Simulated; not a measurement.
# Rb2PtBr6, a composed functional: a self-consistent calculation at fixed positions

Program: an electronic-structure code (development build), plane waves with its own PAW datasets. The cell is a known structure type with other elements put in, then strained and with its atoms displaced. It was generated, and needn't be a real material.

## Input

Lengths are in Å, energies in eV and positions fractional. Keys for the starting density, mixing and convergence are left out.

```yaml
crystal:
  lattice:
    - [0.014951, 5.116199, 5.120843]
    - [5.159942, -0.016912, 5.152705]
    - [5.142598, 5.130718, 0.000432]
  atoms:
    - { symbol: Rb, position: [0.270536, 0.27436, 0.222324] }
    - { symbol: Rb, position: [0.74607, 0.752479, 0.756625] }
    - { symbol: Pt, position: [0.992315, 0.001779, 0.005519] }
    - { symbol: Br, position: [0.748559, 0.248686, 0.249747] }
    - { symbol: Br, position: [0.235939, 0.732538, 0.256315] }
    - { symbol: Br, position: [0.229851, 0.775918, 0.748199] }
    - { symbol: Br, position: [0.759904, 0.24525, 0.758764] }
    - { symbol: Br, position: [0.237969, 0.236444, 0.775036] }
    - { symbol: Br, position: [0.763485, 0.765162, 0.245358] }
kpoints:
  mp_grid: { grid: [3, 3, 3], shift: [0.5, 0.5, 0.0] }
magnetization:
  spin_polarized: false
scf:
  occupations: { method: cold, width: 0.0446 }
  lower_state_search: "off"
hamiltonian:
  pseudopotentials: { kind: paw }
  xc: { exchange: r2scan, correlation: pbesol }
basis:
  ecutwfc: 500
```

## Result

- Free energy: -35925.0804 eV per cell, -3991.6756 eV per atom (its zero depends on the PAW datasets)
- Energy extrapolated to zero smearing: -35925.0804 eV per cell
- Valence electrons: 78
- k-points at the start of the run: 14
- Spin: not polarised

Electrons near each atom are the smooth valence density's integral over a sphere (radii in Å: Rb 1.40, Pt 1.40, Br 1.40). The spheres may overlap, only waves up to 11 Å⁻¹ are summed, and the values aren't ionic charges.

| Atom | Electrons |
|---|---|
| Rb 1 | 7.47 |
| Rb 2 | 7.46 |
| Pt 3 | 17.01 |
| Br 4 | 6.12 |
| Br 5 | 6.12 |
| Br 6 | 6.13 |
| Br 7 | 6.15 |
| Br 8 | 6.16 |
| Br 9 | 6.20 |

Long-wave Fourier components of the smooth valence density, as its integral over the cell times exp(-iG·r), in electrons:

| h k l | d, Å | Re | Im |
|---|---|---|---|
| 0 1 0 | 5.958 | 16.1 | -0.21 |
| 1 1 1 | 5.931 | 18.5 | -0.04 |
| 0 0 1 | 5.931 | 18.1 | -0.52 |
| 1 0 0 | 5.909 | 16.8 | 0.83 |
| 0 1 1 | 5.144 | 11.9 | -0.19 |
| 1 1 0 | 5.136 | 12.2 | 3.18 |
| 1 0 1 | 5.132 | 11.9 | 0.43 |
| 1 2 1 | 3.646 | 14.7 | 0.32 |
| 0 1 -1 | 3.642 | 14.7 | -3.22 |
| 1 -1 0 | 3.634 | 15.0 | 0.41 |
| 1 1 2 | 3.632 | 14.8 | -1.41 |
| 1 0 -1 | 3.623 | 14.6 | -0.63 |
| 2 1 1 | 3.619 | 14.9 | 0.10 |
| 1 2 0 | 3.108 | 11.1 | -0.29 |

This state isn't known to be the ground state.
